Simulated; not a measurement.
# Gd2Mn2Si2, a composed functional: a self-consistent calculation at fixed positions

Program: an electronic-structure code (development build), plane waves with its own PAW datasets. The cell is strained, with displaced atoms. It was generated, and needn't be a real material.

## Input

Lengths are in Å, energies in eV and positions fractional. Keys for the starting density, mixing and convergence are left out.

```yaml
crystal:
  lattice:
    - [3.965983, 0.036153, -0.115009]
    - [0.036153, 3.86455, -0.012561]
    - [-0.205046, -0.022395, 6.885072]
  atoms:
    - { symbol: Gd, position: [0.262339, 0.264158, 0.634809] }
    - { symbol: Gd, position: [0.719223, 0.741567, 0.338799] }
    - { symbol: Mn, position: [0.736469, 0.273617, 0.011793] }
    - { symbol: Mn, position: [0.237192, 0.739553, 0.010108] }
    - { symbol: Si, position: [0.248822, 0.283568, 0.219592] }
    - { symbol: Si, position: [0.749093, 0.73174, 0.776508] }
kpoints:
  mp_grid: { grid: [5, 5, 3], shift: [0.0, 0.5, 0.0] }
magnetization:
  spin_polarized: false
scf:
  occupations: { method: fermi_dirac }
  lower_state_search: "off"
hamiltonian:
  pseudopotentials: { kind: paw }
  xc: { exchange: b88, correlation: vwn5 }
basis:
  ecutwfc: 420
```

## Result

- Free energy: -28030.3559 eV per cell, -4671.7260 eV per atom (its zero depends on the PAW datasets)
- Energy extrapolated to zero smearing: -28029.9341 eV per cell
- Valence electrons: 74
- k-points at the start of the run: 38
- Spin: not polarised

Electrons near each atom are the smooth valence density's integral over a sphere (radii in Å: Gd 1.40, Mn 1.40, Si 1.40). The spheres may overlap, only waves up to 11 Å⁻¹ are summed, and the values aren't ionic charges.

| Atom | Electrons |
|---|---|
| Gd 1 | 16.03 |
| Gd 2 | 16.11 |
| Mn 3 | 14.73 |
| Mn 4 | 14.75 |
| Si 5 | 3.87 |
| Si 6 | 3.62 |

Long-wave Fourier components of the smooth valence density, as its integral over the cell times exp(-iG·r), in electrons:

| h k l | d, Å | Re | Im |
|---|---|---|---|
| 0 0 1 | 6.876 | 9.93 | -3.50 |
| 1 0 0 | 3.960 | -3.60 | -0.20 |
| 0 1 0 | 3.864 | -5.08 | 0.17 |
| 1 0 -1 | 3.522 | -13.9 | 0.36 |
| 0 0 2 | 3.438 | 12.6 | -4.31 |
| 0 1 -1 | 3.377 | -16.9 | 1.52 |
| 0 1 1 | 3.360 | 13.9 | 1.67 |
| 1 0 1 | 3.348 | 17.1 | 2.79 |
| 1 1 0 | 2.791 | -1.37 | 0.15 |
| 1 -1 0 | 2.741 | 1.65 | -0.86 |
| 1 0 -2 | 2.675 | 18.9 | -2.08 |
| 1 1 -1 | 2.628 | 32.4 | 1.51 |
| 1 -1 -1 | 2.579 | -30.3 | -3.52 |
| 0 1 -2 | 2.576 | 16.3 | -3.49 |

This state isn't known to be the ground state.
